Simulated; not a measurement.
# OK, PBE: a self-consistent calculation at fixed positions

Program: an electronic-structure code (development build), plane waves with its own PAW datasets. The cell is a known structure type with other elements put in, then strained and with its atoms displaced. It was generated, and needn't be a real material.

## Input

Lengths are in Å, energies in eV and positions fractional. Keys for the starting density, mixing and convergence are left out.

```yaml
crystal:
  lattice:
    - [0.002906, 2.792381, 2.738593]
    - [2.741824, 0.054076, 2.687423]
    - [2.763985, 2.763373, 0.031914]
  atoms:
    - { symbol: O, position: [0.542192, 0.486209, 0.448299] }
    - { symbol: K, position: [0.005706, 0.065453, 0.917526] }
kpoints:
  mp_grid: { grid: [6, 6, 6], shift: [0.5, 0.0, 0.0] }
magnetization:
  spin_polarized: false
scf:
  occupations: { method: gaussian, width: 0.0222 }
  lower_state_search: "off"
hamiltonian:
  pseudopotentials: { kind: paw }
  xc: pbe
basis:
  ecutwfc: 420
```

## Result

- Free energy: -2103.5541 eV per cell, -1051.7771 eV per atom (its zero depends on the PAW datasets)
- Energy extrapolated to zero smearing: -2103.5525 eV per cell
- Valence electrons: 15
- k-points at the start of the run: 108
- Spin: not polarised

Electrons near each atom are the smooth valence density's integral over a sphere (radii in Å: O 0.95, K 1.40). The spheres may overlap, only waves up to 11 Å⁻¹ are summed, and the values aren't ionic charges.

| Atom | Electrons |
|---|---|
| O 1 | 5.36 |
| K 2 | 7.90 |

Long-wave Fourier components of the smooth valence density, as the integral over the cell of the density times exp(-iG·r), in electrons:

| h k l | d, Å | Re | Im |
|---|---|---|---|
| 1 1 1 | 3.189 | 0.75 | -0.29 |
| 1 0 0 | 3.186 | 0.87 | 1.02 |
| 0 0 1 | 3.140 | 0.24 | 1.15 |
| 0 1 0 | 3.106 | 0.26 | -2.48 |
| 0 1 1 | 2.751 | 8.47 | 2.17 |
| 1 0 1 | 2.750 | 8.31 | 2.41 |
| 1 1 0 | 2.696 | 8.16 | -2.70 |
| 2 1 1 | 1.955 | 5.60 | -0.24 |
| 1 1 2 | 1.954 | 4.84 | 2.83 |
| 1 -1 0 | 1.936 | 5.17 | 0.04 |
| 1 0 -1 | 1.933 | 4.64 | -2.98 |
| 1 2 1 | 1.919 | 5.21 | -0.26 |
| 0 1 -1 | 1.896 | 4.20 | -2.74 |
| 2 1 2 | 1.673 | -0.46 | 0.59 |

This state isn't known to be the ground state.
